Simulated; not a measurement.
# Pd3Tl3Y3, PBE: a self-consistent calculation at fixed positions

Program: an electronic-structure code (development build), plane waves with its own PAW datasets. The cell matches entry 1523613 of the Crystallography Open Database, at 0.989 times its volume per atom.

## Input

Lengths are in Å, energies in eV and positions fractional. Keys for the starting density, mixing and convergence are left out.

```yaml
crystal:
  lattice:
    - [3.859284, 6.684472, 0.0]
    - [-3.859284, 6.684472, 0.0]
    - [0.0, 0.0, 3.736752]
  atoms:
    - { symbol: Pd, position: [0.0, 0.0, 0.5] }
    - { symbol: Tl, position: [0.245, 0.755, 0.0] }
    - { symbol: Tl, position: [0.755, 1.0, 0.0] }
    - { symbol: Tl, position: [0.0, 0.245, 0.0] }
    - { symbol: Pd, position: [0.3333, 0.3334, 0.0] }
    - { symbol: Pd, position: [0.6667, 0.6666, 0.0] }
    - { symbol: "Y", position: [0.585, 0.415, 0.5] }
    - { symbol: "Y", position: [0.415, 0.0, 0.5] }
    - { symbol: "Y", position: [1.0, 0.585, 0.5] }
kpoints:
  mp_grid: { grid: [3, 3, 5], shift: [0.0, 0.0, 0.5] }
magnetization:
  spin_polarized: false
scf:
  occupations: { method: fermi_dirac }
  lower_state_search: "off"
hamiltonian:
  pseudopotentials: { kind: paw }
  xc: pbe
basis:
  ecutwfc: 420
```

## Result

- Free energy: -66802.5436 eV per cell, -7422.5048 eV per atom (its zero depends on the PAW datasets)
- Energy extrapolated to zero smearing: -66802.4588 eV per cell
- Valence electrons: 126
- k-points at the start of the run: 12
- Spin: not polarised

Electrons near each atom are the smooth valence density's integral over a sphere (radii in Å: Pd 1.40, Tl 1.40, Y 1.40). The spheres may overlap, only waves up to 11 Å⁻¹ are summed, and the values aren't ionic charges.

| Atom | Electrons |
|---|---|
| Pd 1 | 17.59 |
| Tl 2 | 11.51 |
| Tl 3 | 11.51 |
| Tl 4 | 11.51 |
| Pd 5 | 17.35 |
| Pd 6 | 17.35 |
| Y 7 | 8.87 |
| Y 8 | 8.87 |
| Y 9 | 8.87 |

Long-wave Fourier components of the smooth valence density, as its integral over the cell times exp(-iG·r), in electrons:

| h k l | d, Å | Re | Im |
|---|---|---|---|
| 0 1 0 | 6.684 | 5.32 | 0.00 |
| 1 0 0 | 6.684 | 5.34 | 0.00 |
| 1 1 0 | 6.684 | 5.34 | 0.00 |
| 1 2 0 | 3.859 | 24.8 | 4.15 |
| 1 -1 0 | 3.859 | 24.8 | 4.15 |
| 2 1 0 | 3.859 | 24.8 | -4.15 |
| 0 0 1 | 3.737 | 19.4 | 0.00 |
| 0 2 0 | 3.342 | 3.82 | 0.00 |
| 2 0 0 | 3.342 | 3.80 | 0.00 |
| 2 2 0 | 3.342 | 3.80 | 0.00 |
| 0 1 1 | 3.262 | -12.8 | 0.00 |
| 0 1 -1 | 3.262 | -12.8 | 0.00 |
| 1 0 1 | 3.262 | -12.8 | 0.00 |
| 1 0 -1 | 3.262 | -12.8 | 0.00 |

This state isn't known to be the ground state.
